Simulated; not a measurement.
# Cd2Cu2S4Cs2, r2SCAN: a self-consistent calculation at fixed positions

Program: an electronic-structure code (development build), plane waves with its own PAW datasets. The cell is disordered. It was generated, and needn't be a real material.

## Input

Lengths are in Å, energies in eV and positions fractional. Keys for the starting density, mixing and convergence are left out.

```yaml
crystal:
  lattice:
    - [7.527764, -0.137386, 2.569565]
    - [-0.890516, 5.792729, 1.392036]
    - [-0.640786, 0.207995, 6.497971]
  atoms:
    - { symbol: Cd, position: [0.853764, 0.746057, 0.974304] }
    - { symbol: Cd, position: [0.751993, 0.282408, 0.285354] }
    - { symbol: Cu, position: [0.865016, 0.239254, 0.854428] }
    - { symbol: Cu, position: [0.205562, 0.286401, 0.902599] }
    - { symbol: S, position: [0.601926, 0.410568, 0.640857] }
    - { symbol: S, position: [0.296251, 0.166442, 0.273293] }
    - { symbol: S, position: [0.854379, 0.948632, 0.561152] }
    - { symbol: S, position: [0.515216, 0.520508, 0.134282] }
    - { symbol: Cs, position: [0.419766, 0.871668, 0.706433] }
    - { symbol: Cs, position: [0.113541, 0.619746, 0.354819] }
kpoints:
  mp_grid: { grid: [3, 3, 3], shift: [0.5, 0.0, 0.0] }
magnetization:
  spin_polarized: false
scf:
  occupations: { method: fermi_dirac }
  lower_state_search: "off"
hamiltonian:
  pseudopotentials: { kind: paw }
  xc: r2scan
basis:
  ecutwfc: 500
```

## Result

- Free energy: -44793.3128 eV per cell, -4479.3313 eV per atom (its zero depends on the PAW datasets)
- Energy extrapolated to zero smearing: -44793.2225 eV per cell
- Valence electrons: 120
- k-points at the start of the run: 14
- Spin: not polarised

Electrons near each atom are the smooth valence density's integral over a sphere (radii in Å: Cd 1.40, Cu 1.40, S 1.32, Cs 1.40). The spheres may overlap, only waves up to 11 Å⁻¹ are summed, and the values aren't ionic charges.

| Atom | Electrons |
|---|---|
| Cd 1 | 18.61 |
| Cd 2 | 18.63 |
| Cu 3 | 18.05 |
| Cu 4 | 17.99 |
| S 5 | 5.10 |
| S 6 | 5.10 |
| S 7 | 5.18 |
| S 8 | 5.14 |
| Cs 9 | 6.70 |
| Cs 10 | 6.69 |

Long-wave Fourier components of the smooth valence density, as its integral over the cell times exp(-iG·r), in electrons:

| h k l | d, Å | Re | Im |
|---|---|---|---|
| 1 0 0 | 7.653 | 19.7 | 24.0 |
| 0 0 1 | 6.063 | 27.7 | 7.90 |
| 0 1 0 | 5.722 | -8.88 | -29.8 |
| 1 0 1 | 5.504 | 22.5 | 10.3 |
| 0 1 1 | 4.981 | -4.33 | 2.84 |
| 1 -1 0 | 4.965 | 1.33 | 3.24 |
| 1 1 1 | 4.337 | -12.5 | -15.2 |
| 1 1 0 | 4.277 | 2.88 | -3.26 |
| 1 0 -1 | 4.243 | 10.2 | -5.23 |
| 1 -1 -1 | 4.029 | 39.4 | -7.43 |
| 2 0 0 | 3.827 | -31.1 | 23.3 |
| 2 0 1 | 3.702 | -24.2 | 24.3 |
| 1 -1 1 | 3.677 | 4.82 | 17.0 |
| 0 1 -1 | 3.647 | -6.89 | -12.5 |

This state isn't known to be the ground state.
